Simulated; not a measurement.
# LaCu2, a composed functional: a self-consistent calculation at fixed positions

Program: an electronic-structure code (development build), plane waves with its own PAW datasets. The cell is strained, with displaced atoms. It was generated, and needn't be a real material.

## Input

Lengths are in Å, energies in eV and positions fractional. Keys for the starting density, mixing and convergence are left out.

```yaml
crystal:
  lattice:
    - [2.197293, 3.805892, -0.016263]
    - [-2.145805, 3.776165, -0.004648]
    - [-0.010209, -0.010612, 3.851883]
  atoms:
    - { symbol: La, position: [0.020986, 0.982354, 0.960862] }
    - { symbol: Cu, position: [0.327997, 0.366435, 0.501824] }
    - { symbol: Cu, position: [0.634391, 0.698247, 0.528321] }
kpoints:
  mp_grid: { grid: [3, 3, 3], shift: [0, 0, 0] }
magnetization:
  spin_polarized: false
scf:
  occupations: { method: fermi_dirac }
hamiltonian:
  pseudopotentials: { kind: paw }
  xc:
    exchange: pbe
    correlation: pbe
    exx: { coeff: 0.44, omega: 0.249 }
basis:
  ecutwfc: 420
```

## Result

The hybrid ran on the mesh above. Its free energy and density were then corrected to a 5×5×5 mesh, by adding the change that a PBE run showed between the two meshes.

- Free energy: -19505.4267 eV per cell, -6501.8089 eV per atom (its zero depends on the PAW datasets)
- Valence electrons: 49
- k-points at the start of the run: 14
- Spin: not polarised

Electrons near each atom are the smooth valence density's integral over a sphere (radii in Å: La 1.40, Cu 1.40). The spheres may overlap, only waves up to 11 Å⁻¹ are summed, and the values aren't ionic charges.

| Atom | Electrons |
|---|---|
| La 1 | 8.16 |
| Cu 2 | 18.64 |
| Cu 3 | 18.64 |

Long-wave Fourier components of the smooth valence density, as its integral over the cell times exp(-iG·r), in electrons:

| h k l | d, Å | Re | Im |
|---|---|---|---|
| 0 0 1 | 3.852 | -26.6 | 4.44 |
| 1 1 0 | 3.791 | -7.90 | 1.03 |
| 1 0 0 | 3.791 | -12.7 | -2.92 |
| 0 1 0 | 3.746 | -10.4 | 3.89 |
| 1 0 -1 | 2.712 | 20.5 | 2.61 |
| 1 1 -1 | 2.709 | 12.7 | -0.76 |
| 1 1 1 | 2.694 | 16.7 | -1.76 |
| 1 0 1 | 2.692 | 17.1 | 0.71 |
| 0 1 1 | 2.688 | 14.5 | -2.43 |
| 0 1 -1 | 2.683 | 19.0 | -2.19 |
| 2 1 0 | 2.197 | 26.0 | 0.51 |
| 1 2 0 | 2.171 | 25.0 | -6.72 |
| 1 -1 0 | 2.171 | 24.8 | 7.22 |
| 0 0 2 | 1.926 | 22.5 | -3.64 |

This state isn't known to be the ground state.
